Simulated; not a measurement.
# PtF6Zn, PBE: a self-consistent calculation at fixed positions

Program: an electronic-structure code (development build), plane waves with its own PAW datasets. The cell is a slab in vacuum. It was generated, and needn't be a real material.

## Input

Lengths are in Å, energies in eV and positions fractional. Keys for the starting density, mixing and convergence are left out.

```yaml
crystal:
  lattice:
    - [4.798812, 0.0, 0.0]
    - [-2.358431, -4.742505, 0.0]
    - [0.0, 0.0, 20.70932027]
  atoms:
    - { symbol: Pt, position: [0.32075, 0.813182, 0.56904574] }
    - { symbol: F, position: [0.422872, 0.583476, 0.49718729] }
    - { symbol: F, position: [0.906555, 0.733053, 0.41044322] }
    - { symbol: F, position: [0.941527, 0.56764, 0.54253329] }
    - { symbol: F, position: [0.873176, 0.223075, 0.43525815] }
    - { symbol: F, position: [0.384261, 0.070819, 0.51921899] }
    - { symbol: F, position: [0.715161, 0.99286, 0.58955679] }
    - { symbol: Zn, position: [0.602286, 0.419206, 0.45934167] }
kpoints:
  mp_grid: { grid: [4, 4, 1], shift: [0.0, 0.0, 0.0] }
magnetization:
  spin_polarized: false
scf:
  occupations: { method: fermi_dirac }
  lower_state_search: "off"
hamiltonian:
  pseudopotentials: { kind: paw }
  xc: pbe
efield:
  axis: 3
  dipole_correction: true
basis:
  ecutwfc: 420
```

## Result

- Free energy: -20680.5293 eV per cell, -2585.0662 eV per atom (its zero depends on the PAW datasets)
- Energy extrapolated to zero smearing: -20680.3637 eV per cell
- Valence electrons: 72
- k-points at the start of the run: 10
- Spin: not polarised

Electrons near each atom are the smooth valence density's integral over a sphere (radii in Å: Pt 1.40, F 0.96, Zn 1.40). The spheres may overlap, only waves up to 11 Å⁻¹ are summed, and the values aren't ionic charges.

| Atom | Electrons |
|---|---|
| Pt 1 | 18.61 |
| F 2 | 6.79 |
| F 3 | 6.54 |
| F 4 | 6.80 |
| F 5 | 6.54 |
| F 6 | 7.01 |
| F 7 | 6.82 |
| Zn 8 | 12.08 |

Long-wave Fourier components of the smooth valence density, as its integral over the cell times exp(-iG·r), in electrons:

| h k l | d, Å | Re | Im |
|---|---|---|---|
| 0 0 1 | 20.709 | -66.4 | 4.14 |
| 0 0 2 | 10.355 | 51.0 | -7.14 |
| 0 0 3 | 6.903 | -30.3 | 8.28 |
| 0 0 4 | 5.177 | 9.63 | -7.47 |
| 0 1 0 | 4.742 | -1.88 | 11.7 |
| 0 1 1 | 4.623 | -3.18 | -2.88 |
| 0 1 -1 | 4.623 | 9.09 | -17.1 |
| 0 1 2 | 4.312 | 5.71 | -6.97 |
| 0 1 -2 | 4.312 | -17.1 | 17.6 |
| 1 0 0 | 4.297 | -9.39 | 3.02 |
| 1 -1 0 | 4.267 | -14.9 | -7.26 |
| 1 0 1 | 4.207 | 16.4 | -6.72 |
| 1 0 -1 | 4.207 | 2.96 | 2.59 |
| 1 -1 1 | 4.179 | 8.80 | -1.40 |

This state isn't known to be the ground state.
